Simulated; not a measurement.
# Rb2CrCl4, PBE: a self-consistent calculation at fixed positions

Program: an electronic-structure code (development build), plane waves with its own PAW datasets. The cell matches entry 1533153 of the Crystallography Open Database, at 1.039 times its volume per atom.

## Input

Lengths are in Å, energies in eV and positions fractional. Keys for the starting density, mixing and convergence are left out.

```yaml
crystal:
  lattice:
    - [0.0, 5.207533, 0.0]
    - [5.207533, 0.0, 0.0]
    - [2.603767, 2.603767, -7.984985]
  atoms:
    - { symbol: Rb, position: [0.362, 0.362, 0.276] }
    - { symbol: Rb, position: [0.638, 0.638, 0.724] }
    - { symbol: Cr, position: [0.0, 0.0, 0.0] }
    - { symbol: Cl, position: [0.6544, 0.1544, 0.6912] }
    - { symbol: Cl, position: [0.1544, 0.6544, 0.6912] }
    - { symbol: Cl, position: [0.3456, 0.8456, 0.3088] }
    - { symbol: Cl, position: [0.8456, 0.3456, 0.3088] }
kpoints:
  mp_grid: { grid: [4, 4, 3], shift: [0.0, 0.0, 0.5] }
magnetization:
  spin_polarized: false
scf:
  occupations: { method: fermi_dirac }
  lower_state_search: "off"
hamiltonian:
  pseudopotentials: { kind: paw }
  xc: pbe
basis:
  ecutwfc: 420
```

## Result

- Free energy: -14227.8808 eV per cell, -2032.5544 eV per atom (its zero depends on the PAW datasets)
- Energy extrapolated to zero smearing: -14227.5569 eV per cell
- Valence electrons: 60
- k-points at the start of the run: 17
- Spin: not polarised

Electrons near each atom are the smooth valence density's integral over a sphere (radii in Å: Rb 1.40, Cr 1.40, Cl 1.28). The spheres may overlap, only waves up to 11 Å⁻¹ are summed, and the values aren't ionic charges.

| Atom | Electrons |
|---|---|
| Rb 1 | 7.71 |
| Rb 2 | 7.71 |
| Cr 3 | 12.38 |
| Cl 4 | 6.22 |
| Cl 5 | 6.22 |
| Cl 6 | 6.22 |
| Cl 7 | 6.22 |

Long-wave Fourier components of the smooth valence density, as its integral over the cell times exp(-iG·r), in electrons:

| h k l | d, Å | Re | Im |
|---|---|---|---|
| 0 0 1 | 7.985 | 0.88 | 0.00 |
| 0 1 0 | 4.951 | 3.14 | 0.00 |
| 1 0 0 | 4.951 | 3.14 | 0.00 |
| 0 1 1 | 4.951 | 3.14 | 0.00 |
| 1 0 1 | 4.951 | 3.14 | 0.00 |
| 0 0 2 | 3.993 | -14.7 | 0.00 |
| 0 1 -1 | 3.723 | 19.5 | 0.00 |
| 1 0 -1 | 3.723 | 19.5 | 0.00 |
| 0 1 2 | 3.723 | 19.5 | 0.00 |
| 1 0 2 | 3.723 | 19.5 | 0.00 |
| 1 -1 0 | 3.682 | 2.74 | 0.00 |
| 1 1 1 | 3.682 | 2.74 | 0.00 |
| 1 1 0 | 3.344 | 14.1 | 0.00 |
| 1 1 2 | 3.344 | 14.1 | 0.00 |

This state isn't known to be the ground state.
